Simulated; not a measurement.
# Pd4P2Sr4, r2SCAN: a self-consistent calculation at fixed positions

Program: an electronic-structure code (development build), plane waves with its own PAW datasets. The cell is a known structure type with other elements put in, at an estimated volume. It was generated, and needn't be a real material.

## Input

Lengths are in Å, energies in eV and positions fractional. Keys for the starting density, mixing and convergence are left out.

```yaml
crystal:
  lattice:
    - [4.95527798, 2.89073975, 0.0]
    - [4.95527798, -2.89073975, 0.0]
    - [1.82590451, 0.0, -7.80318229]
  atoms:
    - { symbol: Pd, position: [0.27382, 0.99836, 0.99744] }
    - { symbol: Pd, position: [0.00164, 0.72618, 0.50256] }
    - { symbol: Pd, position: [0.72618, 0.00164, 0.00256] }
    - { symbol: Pd, position: [0.99836, 0.27382, 0.49744] }
    - { symbol: P, position: [0.1312, 0.8688, 0.75] }
    - { symbol: P, position: [0.8688, 0.1312, 0.25] }
    - { symbol: Sr, position: [0.49302, 0.21062, 0.64778] }
    - { symbol: Sr, position: [0.78938, 0.50698, 0.85222] }
    - { symbol: Sr, position: [0.50698, 0.78938, 0.35222] }
    - { symbol: Sr, position: [0.21062, 0.49302, 0.14778] }
kpoints:
  mp_grid: { grid: [4, 4, 3], shift: [0.5, 0.5, 0.5] }
magnetization:
  spin_polarized: false
scf:
  occupations: { method: fermi_dirac }
  lower_state_search: "off"
hamiltonian:
  pseudopotentials: { kind: paw }
  xc: r2scan
basis:
  ecutwfc: 500
```

## Result

- Free energy: -43689.4078 eV per cell, -4368.9408 eV per atom (its zero depends on the PAW datasets)
- Energy extrapolated to zero smearing: -43689.3200 eV per cell
- Valence electrons: 122
- k-points at the start of the run: 16
- Spin: not polarised

Electrons near each atom are the smooth valence density's integral over a sphere (radii in Å: Pd 1.40, P 1.39, Sr 1.40). The spheres may overlap, only waves up to 11 Å⁻¹ are summed, and the values aren't ionic charges.

| Atom | Electrons |
|---|---|
| Pd 1 | 17.39 |
| Pd 2 | 17.39 |
| Pd 3 | 17.39 |
| Pd 4 | 17.39 |
| P 5 | 4.40 |
| P 6 | 4.40 |
| Sr 7 | 8.09 |
| Sr 8 | 8.09 |
| Sr 9 | 8.09 |
| Sr 10 | 8.09 |

Long-wave Fourier components of the smooth valence density, as its integral over the cell times exp(-iG·r), in electrons:

| h k l | d, Å | Re | Im |
|---|---|---|---|
| 0 1 0 | 4.960 | 20.0 | 0.00 |
| 1 0 0 | 4.960 | 20.0 | 0.00 |
| 1 1 0 | 4.825 | -9.75 | 0.00 |
| 0 1 1 | 4.427 | 28.6 | 0.00 |
| 1 0 1 | 4.427 | -28.6 | 0.00 |
| 0 1 -1 | 3.980 | 18.9 | 0.00 |
| 1 0 -1 | 3.980 | -18.9 | 0.00 |
| 0 0 2 | 3.902 | 43.0 | 0.00 |
| 1 1 2 | 3.441 | 11.1 | 0.00 |
| 0 1 2 | 3.257 | 11.2 | 0.00 |
| 1 0 2 | 3.257 | 11.2 | 0.00 |
| 0 1 -2 | 2.906 | 27.0 | 0.00 |
| 1 0 -2 | 2.906 | 27.0 | 0.00 |
| 1 -1 0 | 2.891 | -11.3 | 0.00 |

This state isn't known to be the ground state.
